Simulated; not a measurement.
# Co2S8Sc4, PBEsol: a self-consistent calculation at fixed positions

Program: an electronic-structure code (development build), plane waves with its own PAW datasets. The cell is a known structure type with other elements put in, then strained and with its atoms displaced. It was generated, and needn't be a real material.

## Input

Lengths are in Å, energies in eV and positions fractional. Keys for the starting density, mixing and convergence are left out.

```yaml
crystal:
  lattice:
    - [-0.001197, 5.249663, 5.23285]
    - [5.211582, 0.002259, 5.229395]
    - [5.216983, 5.251608, -0.003142]
  atoms:
    - { symbol: Co, position: [0.10989, 0.16546, 0.128845] }
    - { symbol: Co, position: [0.89622, 0.89185, 0.866768] }
    - { symbol: S, position: [0.240161, 0.234614, 0.264829] }
    - { symbol: S, position: [0.292328, 0.732431, 0.763247] }
    - { symbol: S, position: [0.261275, 0.278947, 0.707255] }
    - { symbol: S, position: [0.714153, 0.279019, 0.735356] }
    - { symbol: S, position: [0.74221, 0.269132, 0.284458] }
    - { symbol: S, position: [0.790415, 0.727075, 0.739062] }
    - { symbol: S, position: [0.23554, 0.709708, 0.265832] }
    - { symbol: S, position: [0.736982, 0.689596, 0.332679] }
    - { symbol: Sc, position: [0.484761, 0.471285, 0.553801] }
    - { symbol: Sc, position: [0.987407, 0.456545, 0.523923] }
    - { symbol: Sc, position: [0.507009, 0.509097, 0.992861] }
    - { symbol: Sc, position: [0.45484, 0.974306, 0.540797] }
kpoints:
  mp_grid: { grid: [3, 3, 3], shift: [0.5, 0.0, 0.0] }
magnetization:
  spin_polarized: false
scf:
  occupations: { method: gaussian, width: 0.0146 }
  lower_state_search: "off"
hamiltonian:
  pseudopotentials: { kind: paw }
  xc: pbesol
basis:
  ecutwfc: 420
```

## Result

- Free energy: -25723.1726 eV per cell, -1837.3695 eV per atom (its zero depends on the PAW datasets)
- Energy extrapolated to zero smearing: -25723.1703 eV per cell
- Valence electrons: 126
- k-points at the start of the run: 14
- Spin: not polarised

Electrons near each atom are the smooth valence density's integral over a sphere (radii in Å: Co 1.39, S 1.32, Sc 1.40). The spheres may overlap, only waves up to 11 Å⁻¹ are summed, and the values aren't ionic charges.

| Atom | Electrons |
|---|---|
| Co 1 | 16.57 |
| Co 2 | 16.16 |
| S 3 | 5.53 |
| S 4 | 5.68 |
| S 5 | 5.54 |
| S 6 | 5.62 |
| S 7 | 5.30 |
| S 8 | 5.27 |
| S 9 | 5.24 |
| S 10 | 5.39 |
| Sc 11 | 10.24 |
| Sc 12 | 9.93 |
| Sc 13 | 9.68 |
| Sc 14 | 9.84 |

Long-wave Fourier components of the smooth valence density, as its integral over the cell times exp(-iG·r), in electrons:

| h k l | d, Å | Re | Im |
|---|---|---|---|
| 0 0 1 | 6.046 | -2.68 | 8.00 |
| 1 0 0 | 6.043 | 4.88 | -2.82 |
| 1 1 1 | 6.041 | -3.41 | 7.76 |
| 0 1 0 | 6.037 | -4.41 | -5.99 |
| 1 0 1 | 5.250 | 1.49 | -5.18 |
| 1 1 0 | 5.233 | 2.55 | -5.99 |
| 0 1 1 | 5.215 | -3.11 | 1.67 |
| 2 1 1 | 3.706 | -26.3 | -0.30 |
| 0 1 -1 | 3.706 | 27.8 | -0.32 |
| 1 1 2 | 3.701 | -27.5 | 2.41 |
| 1 -1 0 | 3.698 | 26.9 | 2.08 |
| 1 0 -1 | 3.696 | 26.2 | 4.52 |
| 1 2 1 | 3.691 | -25.1 | 14.5 |
| 1 0 2 | 3.164 | -31.6 | 4.44 |

This state isn't known to be the ground state.
